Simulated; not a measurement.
# Zn3Ca3As3, HSE06: a self-consistent calculation at fixed positions

Program: an electronic-structure code (development build), plane waves with its own PAW datasets. The cell is a known structure type with other elements put in, at an estimated volume. It was generated, and needn't be a real material.

## Input

Lengths are in Å, energies in eV and positions fractional. Keys for the starting density, mixing and convergence are left out.

```yaml
crystal:
  lattice:
    - [7.103243, 0.0, 0.0]
    - [-3.551622, 6.151592, 0.0]
    - [0.0, 0.0, 4.210279]
  atoms:
    - { symbol: Zn, position: [0.2492, 0.0, 0.0] }
    - { symbol: Zn, position: [0.7508, 0.7508, 0.0] }
    - { symbol: Zn, position: [0.0, 0.2492, 0.0] }
    - { symbol: Ca, position: [0.5854, 0.0, 0.5] }
    - { symbol: Ca, position: [0.4146, 0.4146, 0.5] }
    - { symbol: Ca, position: [0.0, 0.5854, 0.5] }
    - { symbol: As, position: [0.3333, 0.6667, 0.0] }
    - { symbol: As, position: [0.6667, 0.3333, 0.0] }
    - { symbol: As, position: [0.0, 0.0, 0.5] }
kpoints:
  mp_grid: { grid: [2, 2, 3], shift: [0, 0, 0] }
magnetization:
  spin_polarized: false
scf:
  occupations: { method: fermi_dirac }
hamiltonian:
  pseudopotentials: { kind: paw }
  xc: hse06
basis:
  ecutwfc: 420
```

## Result

The hybrid ran on the mesh above. Its free energy and density were then corrected to a 3×3×4 mesh, by adding the change that a PBE run showed between the two meshes.

- Free energy: -29987.2930 eV per cell, -3331.9214 eV per atom (its zero depends on the PAW datasets)
- Valence electrons: 111
- k-points at the start of the run: 6
- Spin: not polarised

Electrons near each atom are the smooth valence density's integral over a sphere (radii in Å: Zn 1.40, Ca 1.40, As 1.40). The spheres may overlap, only waves up to 11 Å⁻¹ are summed, and the values aren't ionic charges.

| Atom | Electrons |
|---|---|
| Zn 1 | 11.21 |
| Zn 2 | 11.21 |
| Zn 3 | 11.21 |
| Ca 4 | 8.49 |
| Ca 5 | 8.49 |
| Ca 6 | 8.49 |
| As 7 | 14.18 |
| As 8 | 14.18 |
| As 9 | 14.05 |

Long-wave Fourier components of the smooth valence density, as its integral over the cell times exp(-iG·r), in electrons:

| h k l | d, Å | Re | Im |
|---|---|---|---|
| 1 0 0 | 6.152 | 4.95 | 0.00 |
| 0 1 0 | 6.152 | 4.95 | 0.00 |
| 1 -1 0 | 6.152 | 4.94 | 0.00 |
| 0 0 1 | 4.210 | 20.6 | 0.00 |
| 1 1 0 | 3.552 | 16.6 | -6.05 |
| 1 -2 0 | 3.552 | 16.6 | -6.05 |
| 2 -1 0 | 3.552 | 16.6 | 6.05 |
| 1 0 1 | 3.474 | -8.35 | 0.00 |
| 1 0 -1 | 3.474 | -8.35 | 0.00 |
| 0 1 1 | 3.474 | -8.35 | 0.00 |
| 0 1 -1 | 3.474 | -8.35 | 0.00 |
| 1 -1 1 | 3.474 | -8.37 | 0.00 |
| 1 -1 -1 | 3.474 | -8.37 | 0.00 |
| 2 0 0 | 3.076 | 2.48 | 0.00 |

This state isn't known to be the ground state.
